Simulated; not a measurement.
# Si2Tm, PBE: a self-consistent calculation at fixed positions

Program: an electronic-structure code (development build), plane waves with its own PAW datasets. The cell matches entry 4344491 of the Crystallography Open Database, at 1.050 times its volume per atom.

## Input

Lengths are in Å, energies in eV and positions fractional. Keys for the starting density, mixing and convergence are left out.

```yaml
crystal:
  lattice:
    - [3.8317, 0.0, 0.0]
    - [-1.91585, 3.318354, 0.0]
    - [0.0, 0.0, 4.13661]
  atoms:
    - { symbol: Si, position: [0.3333, 0.6667, 0.5] }
    - { symbol: Si, position: [0.6666, 0.3333, 0.5] }
    - { symbol: Tm, position: [0.0, 0.0, 0.0] }
kpoints:
  mp_grid: { grid: [5, 5, 4], shift: [0.0, 0.0, 0.0] }
magnetization:
  spin_polarized: false
scf:
  occupations: { method: fermi_dirac }
  lower_state_search: "off"
hamiltonian:
  pseudopotentials: { kind: paw }
  xc: pbe
basis:
  ecutwfc: 420
```

## Result

- Free energy: -14184.4017 eV per cell, -4728.1339 eV per atom (its zero depends on the PAW datasets)
- Energy extrapolated to zero smearing: -14184.2588 eV per cell
- Valence electrons: 31
- k-points at the start of the run: 27
- Spin: not polarised

Electrons near each atom are the smooth valence density's integral over a sphere (radii in Å: Si 1.40, Tm 1.40). The spheres may overlap, only waves up to 11 Å⁻¹ are summed, and the values aren't ionic charges.

| Atom | Electrons |
|---|---|
| Si 1 | 3.92 |
| Si 2 | 3.92 |
| Tm 3 | 21.00 |

Long-wave Fourier components of the smooth valence density, as its integral over the cell times exp(-iG·r), in electrons:

| h k l | d, Å | Re | Im |
|---|---|---|---|
| 0 0 1 | 4.137 | 14.3 | 0.00 |
| 0 1 0 | 3.318 | 15.2 | 0.00 |
| 1 0 0 | 3.318 | 15.2 | 0.00 |
| 1 -1 0 | 3.318 | 15.2 | 0.00 |
| 0 1 1 | 2.588 | 15.0 | 0.00 |
| 0 1 -1 | 2.588 | 15.0 | 0.00 |
| 1 0 1 | 2.588 | 15.0 | 0.00 |
| 1 0 -1 | 2.588 | 15.0 | 0.00 |
| 1 -1 1 | 2.588 | 15.0 | 0.00 |
| 1 -1 -1 | 2.588 | 15.0 | 0.00 |
| 0 0 2 | 2.068 | 12.2 | 0.00 |
| 1 1 0 | 1.916 | 11.0 | 0.00 |
| 1 -2 0 | 1.916 | 11.0 | 0.00 |
| 2 -1 0 | 1.916 | 11.0 | 0.00 |

This state isn't known to be the ground state.
